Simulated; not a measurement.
# Na10Cu2As4, PBE: a self-consistent calculation at fixed positions

Program: an electronic-structure code (development build), plane waves with its own PAW datasets. The cell is a known structure type with other elements put in, at an estimated volume. It was generated, and needn't be a real material.

## Input

Lengths are in Å, energies in eV and positions fractional. Keys for the starting density, mixing and convergence are left out.

```yaml
crystal:
  lattice:
    - [4.739574, 0.0, 0.0]
    - [-2.369787, 4.104593, 0.0]
    - [0.0, 0.0, 16.54576]
  atoms:
    - { symbol: Na, position: [0.3333, 0.6667, 0.5498] }
    - { symbol: Na, position: [0.6666, 0.3333, 0.0498] }
    - { symbol: Na, position: [0.3333, 0.6667, 0.9502] }
    - { symbol: Na, position: [0.6667, 0.3334, 0.4502] }
    - { symbol: Na, position: [0.0, 0.0, 0.1457] }
    - { symbol: Na, position: [0.0, 0.0, 0.6457] }
    - { symbol: Na, position: [0.0, 0.0, 0.3543] }
    - { symbol: Na, position: [0.0, 0.0, 0.8543] }
    - { symbol: Na, position: [0.3333, 0.6667, 0.75] }
    - { symbol: Na, position: [0.6666, 0.3333, 0.25] }
    - { symbol: Cu, position: [0.3333, 0.6667, 0.25] }
    - { symbol: Cu, position: [0.6666, 0.3333, 0.75] }
    - { symbol: As, position: [0.3333, 0.6667, 0.3729] }
    - { symbol: As, position: [0.6666, 0.3333, 0.8729] }
    - { symbol: As, position: [0.3333, 0.6667, 0.1271] }
    - { symbol: As, position: [0.6667, 0.3334, 0.6271] }
kpoints:
  mp_grid: { grid: [5, 5, 1], shift: [0.0, 0.0, 0.5] }
magnetization:
  spin_polarized: false
scf:
  occupations: { method: cold, width: 0.2157 }
  lower_state_search: "off"
hamiltonian:
  pseudopotentials: { kind: paw }
  xc: pbe
basis:
  ecutwfc: 420
```

## Result

- Free energy: -47542.2598 eV per cell, -2971.3912 eV per atom (its zero depends on the PAW datasets)
- Energy extrapolated to zero smearing: -47542.2598 eV per cell
- Valence electrons: 188
- k-points at the start of the run: 13
- Spin: not polarised

Electrons near each atom are the smooth valence density's integral over a sphere (radii in Å: Na 1.40, Cu 1.40, As 1.40). The spheres may overlap, only waves up to 11 Å⁻¹ are summed, and the values aren't ionic charges.

| Atom | Electrons |
|---|---|
| Na 1 | 8.32 |
| Na 2 | 8.32 |
| Na 3 | 8.32 |
| Na 4 | 8.32 |
| Na 5 | 8.45 |
| Na 6 | 8.45 |
| Na 7 | 8.45 |
| Na 8 | 8.45 |
| Na 9 | 8.36 |
| Na 10 | 8.36 |
| Cu 11 | 19.36 |
| Cu 12 | 19.36 |
| As 13 | 14.47 |
| As 14 | 14.47 |
| As 15 | 14.47 |
| As 16 | 14.47 |

Long-wave Fourier components of the smooth valence density, as its integral over the cell times exp(-iG·r), in electrons:

| h k l | d, Å | Re | Im |
|---|---|---|---|
| 0 0 2 | 8.273 | -36.2 | 0.00 |
| 0 0 4 | 4.136 | -17.6 | 0.00 |
| 0 1 0 | 4.105 | -33.1 | 0.01 |
| 1 0 0 | 4.105 | -33.1 | -0.01 |
| 1 -1 0 | 4.105 | -33.1 | -0.02 |
| 0 1 1 | 3.984 | 37.0 | -0.01 |
| 0 1 -1 | 3.984 | -37.0 | 0.00 |
| 1 0 1 | 3.984 | -37.0 | -0.01 |
| 1 0 -1 | 3.984 | 37.0 | 0.00 |
| 1 -1 1 | 3.984 | 37.0 | 0.01 |
| 1 -1 -1 | 3.984 | -37.0 | -0.01 |
| 0 1 2 | 3.677 | 4.51 | 0.01 |
| 0 1 -2 | 3.677 | 4.51 | 0.00 |
| 1 0 2 | 3.677 | 4.53 | 0.00 |

This state isn't known to be the ground state.
